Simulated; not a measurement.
# Lu2Cl2O4H4, a composed functional: a self-consistent calculation at fixed positions

Program: an electronic-structure code (development build), plane waves with its own PAW datasets. The cell is strained, with displaced atoms. It was generated, and needn't be a real material.

## Input

Lengths are in Å, energies in eV and positions fractional. Keys for the starting density, mixing and convergence are left out.

```yaml
crystal:
  lattice:
    - [6.238236, 0.016583, -0.012187]
    - [0.009421, 3.512011, -0.061054]
    - [-1.713643, -0.114535, 6.637793]
  atoms:
    - { symbol: Lu, position: [0.306218, 0.238988, 0.097919] }
    - { symbol: Lu, position: [0.726981, 0.763778, 0.904901] }
    - { symbol: Cl, position: [0.217615, 0.735428, 0.411986] }
    - { symbol: Cl, position: [0.78846, 0.245949, 0.565582] }
    - { symbol: O, position: [0.093844, 0.747345, 0.892918] }
    - { symbol: O, position: [0.882838, 0.231291, 0.100124] }
    - { symbol: H, position: [0.133915, 0.734829, 0.782568] }
    - { symbol: H, position: [0.868568, 0.249004, 0.229897] }
    - { symbol: O, position: [0.526714, 0.734839, 0.151644] }
    - { symbol: O, position: [0.448914, 0.267053, 0.838805] }
    - { symbol: H, position: [0.639922, 0.737132, 0.289853] }
    - { symbol: H, position: [0.376614, 0.298834, 0.71205] }
kpoints:
  mp_grid: { grid: [3, 5, 3], shift: [0.5, 0.0, 0.0] }
magnetization:
  spin_polarized: false
scf:
  occupations: { method: fermi_dirac, width: 0.0243 }
  lower_state_search: "off"
hamiltonian:
  pseudopotentials: { kind: paw }
  xc: { exchange: r2scan, correlation: pbe }
basis:
  ecutwfc: 500
```

## Result

- Free energy: -34004.1157 eV per cell, -2833.6763 eV per atom (its zero depends on the PAW datasets)
- Energy extrapolated to zero smearing: -34004.1157 eV per cell
- Valence electrons: 92
- k-points at the start of the run: 23
- Spin: not polarised

Electrons near each atom are the smooth valence density's integral over a sphere (radii in Å: Lu 1.40, Cl 1.28, O 0.95, H 0.66). The spheres may overlap, only waves up to 11 Å⁻¹ are summed, and the values aren't ionic charges.

| Atom | Electrons |
|---|---|
| Lu 1 | 22.87 |
| Lu 2 | 22.81 |
| Cl 3 | 6.26 |
| Cl 4 | 6.25 |
| O 5 | 6.03 |
| O 6 | 5.99 |
| H 7 | 1.41 |
| H 8 | 1.19 |
| O 9 | 5.94 |
| O 10 | 6.03 |
| H 11 | 0.89 |
| H 12 | 1.30 |

Long-wave Fourier components of the smooth valence density, as its integral over the cell times exp(-iG·r), in electrons:

| h k l | d, Å | Re | Im |
|---|---|---|---|
| 0 0 1 | 6.631 | 41.5 | -0.70 |
| 1 0 0 | 6.037 | -10.2 | 0.89 |
| 1 0 -1 | 5.157 | 10.7 | -1.91 |
| 1 0 1 | 3.992 | -26.7 | 3.51 |
| 0 1 0 | 3.510 | 1.84 | 0.01 |
| 0 0 2 | 3.316 | 14.3 | 0.45 |
| 1 0 -2 | 3.275 | 21.7 | -1.82 |
| 0 1 -1 | 3.147 | 16.7 | 0.81 |
| 0 1 1 | 3.060 | -11.9 | 0.35 |
| 2 0 -1 | 3.052 | -22.2 | 6.40 |
| 1 -1 0 | 3.039 | 23.4 | -2.31 |
| 1 1 0 | 3.030 | -22.0 | 5.04 |
| 2 0 0 | 3.019 | -26.0 | 8.07 |
| 1 1 -1 | 2.934 | -20.0 | 4.69 |

This state isn't known to be the ground state.
